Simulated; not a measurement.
# Yb4Au2Sn6, PBE: a self-consistent calculation at fixed positions

Program: an electronic-structure code (development build), plane waves with its own PAW datasets. The cell is a known structure type with other elements put in, then strained and with its atoms displaced. It was generated, and needn't be a real material.

## Input

Lengths are in Å, energies in eV and positions fractional. Keys for the starting density, mixing and convergence are left out.

```yaml
crystal:
  lattice:
    - [-4.225076, 7.696521, 0.007485]
    - [4.328651, 0.064338, 4.672652]
    - [4.359906, 7.77437, 0.07639]
  atoms:
    - { symbol: Yb, position: [0.276502, 0.505137, 0.732526] }
    - { symbol: Yb, position: [0.75818, 0.513654, 0.249195] }
    - { symbol: Yb, position: [0.240078, 0.482052, 0.257832] }
    - { symbol: Yb, position: [0.746388, 0.51173, 0.744486] }
    - { symbol: Au, position: [0.692434, 0.023009, 0.639539] }
    - { symbol: Au, position: [0.348354, 0.011875, 0.315094] }
    - { symbol: Sn, position: [0.17912, 0.021151, 0.166827] }
    - { symbol: Sn, position: [0.831331, 0.996495, 0.835248] }
    - { symbol: Sn, position: [0.816923, 0.984584, 0.347109] }
    - { symbol: Sn, position: [0.169499, 0.024882, 0.655145] }
    - { symbol: Sn, position: [0.647821, 0.982391, 0.176788] }
    - { symbol: Sn, position: [0.329852, 0.008328, 0.830339] }
kpoints:
  mp_grid: { grid: [3, 4, 3], shift: [0.0, 0.0, 0.5] }
magnetization:
  spin_polarized: false
scf:
  occupations: { method: fermi_dirac, width: 0.039 }
  lower_state_search: "off"
hamiltonian:
  pseudopotentials: { kind: paw }
  xc: pbe
basis:
  ecutwfc: 420
```

## Result

- Free energy: -117626.0546 eV per cell, -9802.1712 eV per atom (its zero depends on the PAW datasets)
- Energy extrapolated to zero smearing: -117626.0329 eV per cell
- Valence electrons: 218
- k-points at the start of the run: 19
- Spin: not polarised

Electrons near each atom are the smooth valence density's integral over a sphere (radii in Å: Yb 1.40, Au 1.40, Sn 1.40). The spheres may overlap, only waves up to 11 Å⁻¹ are summed, and the values aren't ionic charges.

| Atom | Electrons |
|---|---|
| Yb 1 | 22.00 |
| Yb 2 | 21.98 |
| Yb 3 | 21.98 |
| Yb 4 | 21.97 |
| Au 5 | 18.11 |
| Au 6 | 18.19 |
| Sn 7 | 12.65 |
| Sn 8 | 12.68 |
| Sn 9 | 12.71 |
| Sn 10 | 12.64 |
| Sn 11 | 12.72 |
| Sn 12 | 12.54 |

Long-wave Fourier components of the smooth valence density, as its integral over the cell times exp(-iG·r), in electrons:

| h k l | d, Å | Re | Im |
|---|---|---|---|
| 1 0 1 | 7.734 | -6.54 | -2.58 |
| 0 1 1 | 5.916 | -3.06 | -0.72 |
| 1 -1 0 | 5.832 | 4.59 | 0.98 |
| 0 0 1 | 5.807 | -11.7 | -2.81 |
| 1 0 0 | 5.784 | -8.41 | 1.48 |
| 0 1 0 | 4.638 | 15.7 | -3.00 |
| 1 -1 -1 | 4.292 | 7.94 | -12.5 |
| 1 1 2 | 4.043 | 12.7 | 4.44 |
| 1 1 1 | 3.996 | -6.87 | 9.58 |
| 1 0 2 | 3.989 | 8.95 | 5.41 |
| 2 0 1 | 3.967 | 6.27 | -2.22 |
| 2 -1 1 | 3.963 | 8.19 | 0.03 |
| 1 -1 1 | 3.959 | -4.41 | -0.85 |
| 2 0 2 | 3.867 | 31.3 | -2.68 |

This state isn't known to be the ground state.
